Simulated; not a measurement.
# Fe4Ce2Li2, r2SCAN: a self-consistent calculation at fixed positions

Program: an electronic-structure code (development build), plane waves with its own PAW datasets. The cell is a known structure type with other elements put in, at an estimated volume. It was generated, and needn't be a real material.

## Input

Lengths are in Å, energies in eV and positions fractional. Keys for the starting density, mixing and convergence are left out.

```yaml
crystal:
  lattice:
    - [3.89090156, 0.0, 0.0]
    - [1.94545127, -7.90785277, 0.0]
    - [0.0, 0.0, -3.96005405]
  atoms:
    - { symbol: Fe, position: [0.459, 0.082, 0.75], spin: 4.0 }
    - { symbol: Fe, position: [0.541, 0.918, 0.25], spin: -4.0 }
    - { symbol: Ce, position: [0.099, 0.802, 0.75], spin: 1.0 }
    - { symbol: Ce, position: [0.901, 0.198, 0.25], spin: -1.0 }
    - { symbol: Fe, position: [0.754, 0.492, 0.75], spin: 4.0 }
    - { symbol: Fe, position: [0.246, 0.508, 0.25], spin: -4.0 }
    - { symbol: Li, position: [0.316, 0.368, 0.75], spin: 0.0 }
    - { symbol: Li, position: [0.684, 0.632, 0.25], spin: 0.0 }
kpoints:
  mp_grid: { grid: [5, 3, 5], shift: [0.0, 0.0, 0.0] }
magnetization:
  spin_polarized: true
scf:
  occupations: { method: fermi_dirac }
hamiltonian:
  pseudopotentials: { kind: paw }
  xc: r2scan
basis:
  ecutwfc: 500
```

## Result

- Free energy: -31528.5305 eV per cell, -3941.0663 eV per atom (its zero depends on the PAW datasets)
- Energy extrapolated to zero smearing: -31528.3739 eV per cell
- Valence electrons: 94
- k-points at the start of the run: 24
- Spin: collinear
- Total spin moment of the cell: about -6.4 μB

Electrons near each atom are the smooth valence density's integral over a sphere (radii in Å: Fe 1.40, Ce 1.40, Li 1.40). The spheres may overlap, only waves up to 11 Å⁻¹ are summed, and the values aren't ionic charges. The spin moments are the program's own, from other spheres that don't overlap.

| Atom | Electrons | Spin moment, μB |
|---|---|---|
| Fe 1 | 15.82 | -2.35 |
| Fe 2 | 15.82 | -2.35 |
| Ce 3 | 9.45 | 1.00 |
| Ce 4 | 9.45 | 1.00 |
| Fe 5 | 15.58 | -2.57 |
| Fe 6 | 15.58 | -2.57 |
| Li 7 | 3.88 | 0.05 |
| Li 8 | 3.88 | 0.05 |

Long-wave Fourier components of the smooth valence density, as its integral over the cell times exp(-iG·r), in electrons:

| h k l | d, Å | Re | Im |
|---|---|---|---|
| 0 1 0 | 7.908 | -1.01 | 0.00 |
| 0 2 0 | 3.954 | 28.4 | 0.00 |
| 1 0 0 | 3.778 | -15.6 | 0.00 |
| 1 1 0 | 3.778 | -15.6 | 0.00 |
| 0 1 1 | 3.541 | 5.52 | 0.00 |
| 0 1 -1 | 3.541 | -5.52 | 0.00 |
| 1 2 0 | 3.131 | -17.7 | 0.00 |
| 1 -1 0 | 3.131 | -17.7 | 0.00 |
| 0 2 1 | 2.798 | 8.09 | 0.00 |
| 0 2 -1 | 2.798 | -8.09 | 0.00 |
| 1 0 1 | 2.734 | -8.32 | 0.00 |
| 1 0 -1 | 2.734 | 8.32 | 0.00 |
| 1 1 1 | 2.734 | 8.32 | 0.00 |
| 1 1 -1 | 2.734 | -8.32 | 0.00 |

This state isn't known to be the ground state. An open f shell has many self-consistent states, and a run often ends in a higher one.
